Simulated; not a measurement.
# La2Ni2O6, PBE +U: a self-consistent calculation at fixed positions

Program: an electronic-structure code (development build), plane waves with its own PAW datasets. The cell matches entry 1000310 of the Crystallography Open Database, at 1.030 times its volume per atom.

## Input

Lengths are in Å, energies in eV and positions fractional. Keys for the starting density, mixing and convergence are left out.

```yaml
crystal:
  lattice:
    - [2.75561408, 1.59095775, 4.42537291]
    - [-2.75561408, 1.59095775, 4.42537291]
    - [0.0, -3.1819054, 4.42537291]
  atoms:
    - { symbol: La, position: [0.25, 0.25, 0.25] }
    - { symbol: La, position: [0.75, 0.75, 0.75] }
    - { symbol: Ni, position: [0.0, 0.0, 0.0] }
    - { symbol: Ni, position: [0.5, 0.5, 0.5] }
    - { symbol: O, position: [0.7956, 0.7044, 0.25] }
    - { symbol: O, position: [0.25, 0.7956, 0.7044] }
    - { symbol: O, position: [0.7044, 0.25, 0.7956] }
    - { symbol: O, position: [0.2044, 0.2956, 0.75] }
    - { symbol: O, position: [0.75, 0.2044, 0.2956] }
    - { symbol: O, position: [0.2956, 0.75, 0.2044] }
kpoints:
  mp_grid: { grid: [4, 4, 4], shift: [0.0, 0.0, 0.0] }
magnetization:
  spin_polarized: true
scf:
  occupations: { method: fermi_dirac }
hamiltonian:
  pseudopotentials: { kind: paw }
  xc: pbe
  hubbard:
    projectors: all-electron-ortho-atomic
    sites: [{ species: Ni, l: d, u_eff: 6.5 }]
total_charge: -1
basis:
  ecutwfc: 420
```

## Result

- Free energy: -27573.5706 eV per cell, -2757.3571 eV per atom (its zero depends on the PAW datasets)
- Energy extrapolated to zero smearing: -27573.5545 eV per cell
- Valence electrons: 95
- k-points at the start of the run: 13
- Spin: collinear
- Total spin moment of the cell: about 3.0 μB

Electrons near each atom are the smooth valence density's integral over a sphere (radii in Å: La 1.40, Ni 1.38, O 0.95). The spheres may overlap, only waves up to 11 Å⁻¹ are summed, and the values aren't ionic charges. The spin moments are the program's own, from other spheres that don't overlap.

| Atom | Electrons | Spin moment, μB |
|---|---|---|
| La 1 | 8.19 | 0.00 |
| La 2 | 8.19 | 0.00 |
| Ni 3 | 18.51 | 1.48 |
| Ni 4 | 18.51 | 1.48 |
| O 5 | 5.73 | -0.02 |
| O 6 | 5.73 | -0.02 |
| O 7 | 5.73 | -0.02 |
| O 8 | 5.73 | -0.02 |
| O 9 | 5.73 | -0.02 |
| O 10 | 5.73 | -0.02 |

Long-wave Fourier components of the smooth valence density, as its integral over the cell times exp(-iG·r), in electrons:

| h k l | d, Å | Re | Im |
|---|---|---|---|
| 0 1 1 | 3.875 | 27.6 | 0.00 |
| 1 0 1 | 3.875 | 27.6 | 0.00 |
| 1 1 0 | 3.875 | 27.6 | 0.00 |
| 0 1 -1 | 2.756 | 23.4 | 0.00 |
| 1 0 -1 | 2.756 | 23.4 | 0.00 |
| 1 -1 0 | 2.756 | 23.4 | 0.00 |
| 1 1 2 | 2.725 | 24.6 | 0.00 |
| 1 2 1 | 2.725 | 24.6 | 0.00 |
| 2 1 1 | 2.725 | 24.6 | 0.00 |
| 0 1 2 | 2.339 | 8.21 | 0.00 |
| 0 2 1 | 2.339 | -8.21 | 0.00 |
| 1 0 2 | 2.339 | -8.21 | 0.00 |
| 1 2 0 | 2.339 | 8.21 | 0.00 |
| 2 0 1 | 2.339 | 8.21 | 0.00 |

This state isn't known to be the ground state.
